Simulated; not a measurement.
# Cs4NiAu3Se4, PBE: a self-consistent calculation at fixed positions

Program: an electronic-structure code (development build), plane waves with its own PAW datasets. The cell is a crystal's, with a point defect. It was generated, and needn't be a real material.

## Input

Lengths are in Å, energies in eV and positions fractional. Keys for the starting density, mixing and convergence are left out.

```yaml
crystal:
  lattice:
    - [3.79417, 4.047856, 6.792877]
    - [3.491413, -4.065287, 0.169018]
    - [3.501327, 4.342462, -6.825138]
  atoms:
    - { symbol: Cs, position: [0.31522, 0.603236, 0.084566] }
    - { symbol: Cs, position: [0.805922, 0.628303, 0.544718] }
    - { symbol: Cs, position: [0.193832, 0.41045, 0.462383] }
    - { symbol: Cs, position: [0.696367, 0.394266, 0.969544] }
    - { symbol: Ni, position: [0.986432, 0.015813, 5.0e-06] }
    - { symbol: Au, position: [0.490773, 0.945629, 0.460401] }
    - { symbol: Au, position: [0.241899, 0.015672, 0.723435] }
    - { symbol: Au, position: [0.766648, 0.008618, 0.228278] }
    - { symbol: Se, position: [0.031725, 0.251476, 0.759084] }
    - { symbol: Se, position: [0.516841, 0.236963, 0.288608] }
    - { symbol: Se, position: [0.469088, 0.771364, 0.738639] }
    - { symbol: Se, position: [0.978274, 0.809527, 0.216835] }
kpoints:
  mp_grid: { grid: [2, 4, 2], shift: [0.5, 0.5, 0.5] }
magnetization:
  spin_polarized: false
scf:
  occupations: { method: fermi_dirac }
  lower_state_search: "off"
hamiltonian:
  pseudopotentials: { kind: paw }
  xc: pbe
basis:
  ecutwfc: 420
```

## Result

- Free energy: -89852.7111 eV per cell, -7487.7259 eV per atom (its zero depends on the PAW datasets)
- Energy extrapolated to zero smearing: -89852.5747 eV per cell
- Valence electrons: 175
- k-points at the start of the run: 8
- Spin: not polarised

Electrons near each atom are the smooth valence density's integral over a sphere (radii in Å: Cs 1.40, Ni 1.38, Au 1.40, Se 1.40). The spheres may overlap, only waves up to 11 Å⁻¹ are summed, and the values aren't ionic charges.

| Atom | Electrons |
|---|---|
| Cs 1 | 6.72 |
| Cs 2 | 6.71 |
| Cs 3 | 6.72 |
| Cs 4 | 6.71 |
| Ni 5 | 17.20 |
| Au 6 | 17.82 |
| Au 7 | 17.96 |
| Au 8 | 18.01 |
| Se 9 | 15.13 |
| Se 10 | 15.14 |
| Se 11 | 15.04 |
| Se 12 | 15.36 |

Long-wave Fourier components of the smooth valence density, as its integral over the cell times exp(-iG·r), in electrons:

| h k l | d, Å | Re | Im |
|---|---|---|---|
| 1 0 0 | 8.569 | 1.85 | -1.74 |
| 0 0 1 | 8.536 | -1.92 | -5.76 |
| 1 0 -1 | 6.799 | -2.31 | 4.36 |
| 1 0 1 | 5.500 | 65.8 | 12.3 |
| 0 1 0 | 5.295 | 52.7 | 1.31 |
| 0 1 -1 | 4.839 | 0.13 | 2.73 |
| 1 -1 0 | 4.661 | 6.63 | 8.99 |
| 1 1 0 | 4.362 | 4.93 | -5.44 |
| 1 1 -1 | 4.309 | -35.9 | 14.7 |
| 2 0 0 | 4.285 | 35.3 | 7.09 |
| 0 0 2 | 4.268 | -33.3 | -4.26 |
| 0 1 1 | 4.222 | 3.99 | -9.84 |
| 2 0 -1 | 4.197 | -5.14 | 6.05 |
| 1 0 -2 | 4.185 | 2.01 | 19.2 |

This state isn't known to be the ground state.
